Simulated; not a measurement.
# Pt4Na2, PBE0: a self-consistent calculation at fixed positions

Program: an electronic-structure code (development build), plane waves with its own PAW datasets. The cell is strained, with displaced atoms. It was generated, and needn't be a real material.

## Input

Lengths are in Å, energies in eV and positions fractional. Keys for the starting density, mixing and convergence are left out.

```yaml
crystal:
  lattice:
    - [-0.000424, 3.877009, 3.832531]
    - [3.887952, 0.027282, 3.804825]
    - [3.845508, 3.80686, 0.069725]
  atoms:
    - { symbol: Pt, position: [0.470598, 0.501642, 0.514882] }
    - { symbol: Pt, position: [0.007388, 0.514099, 0.484916] }
    - { symbol: Pt, position: [0.489689, 0.528285, 0.001514] }
    - { symbol: Pt, position: [0.499977, 0.984837, 0.49839] }
    - { symbol: Na, position: [0.11857, 0.1561, 0.161652] }
    - { symbol: Na, position: [0.889527, 0.871163, 0.894999] }
kpoints:
  mp_grid: { grid: [2, 2, 3], shift: [0, 0, 0] }
magnetization:
  spin_polarized: false
scf:
  occupations: { method: fermi_dirac }
hamiltonian:
  pseudopotentials: { kind: paw }
  xc: pbe0
basis:
  ecutwfc: 420
```

## Result

The hybrid ran on the mesh above. Its free energy and density were then corrected to a 4×4×4 mesh, by adding the change that a PBE run showed between the two meshes.

- Free energy: -53064.8418 eV per cell, -8844.1403 eV per atom (its zero depends on the PAW datasets)
- Valence electrons: 90
- k-points at the start of the run: 8
- Spin: not polarised

Electrons near each atom are the smooth valence density's integral over a sphere (radii in Å: Pt 1.40, Na 1.40). The spheres may overlap, only waves up to 11 Å⁻¹ are summed, and the values aren't ionic charges.

| Atom | Electrons |
|---|---|
| Pt 1 | 17.01 |
| Pt 2 | 17.04 |
| Pt 3 | 17.06 |
| Pt 4 | 17.02 |
| Na 5 | 8.35 |
| Na 6 | 8.34 |

Long-wave Fourier components of the smooth valence density, as its integral over the cell times exp(-iG·r), in electrons:

| h k l | d, Å | Re | Im |
|---|---|---|---|
| 1 0 0 | 4.455 | -16.6 | -4.48 |
| 1 1 1 | 4.455 | 16.9 | 1.43 |
| 0 1 0 | 4.412 | -18.5 | 4.41 |
| 0 0 1 | 4.347 | -17.9 | -2.10 |
| 0 1 1 | 3.867 | -2.03 | 0.40 |
| 1 0 1 | 3.827 | 0.17 | -0.07 |
| 1 1 0 | 3.783 | -0.75 | 1.37 |
| 1 -1 0 | 2.736 | 12.0 | 5.59 |
| 2 1 1 | 2.726 | -12.2 | 5.21 |
| 1 2 1 | 2.719 | -11.2 | 11.4 |
| 1 1 2 | 2.705 | -11.1 | 2.64 |
| 1 0 -1 | 2.689 | 12.1 | 5.15 |
| 0 1 -1 | 2.656 | 12.3 | 0.96 |
| 0 2 1 | 2.334 | -26.2 | 0.56 |

This state isn't known to be the ground state.
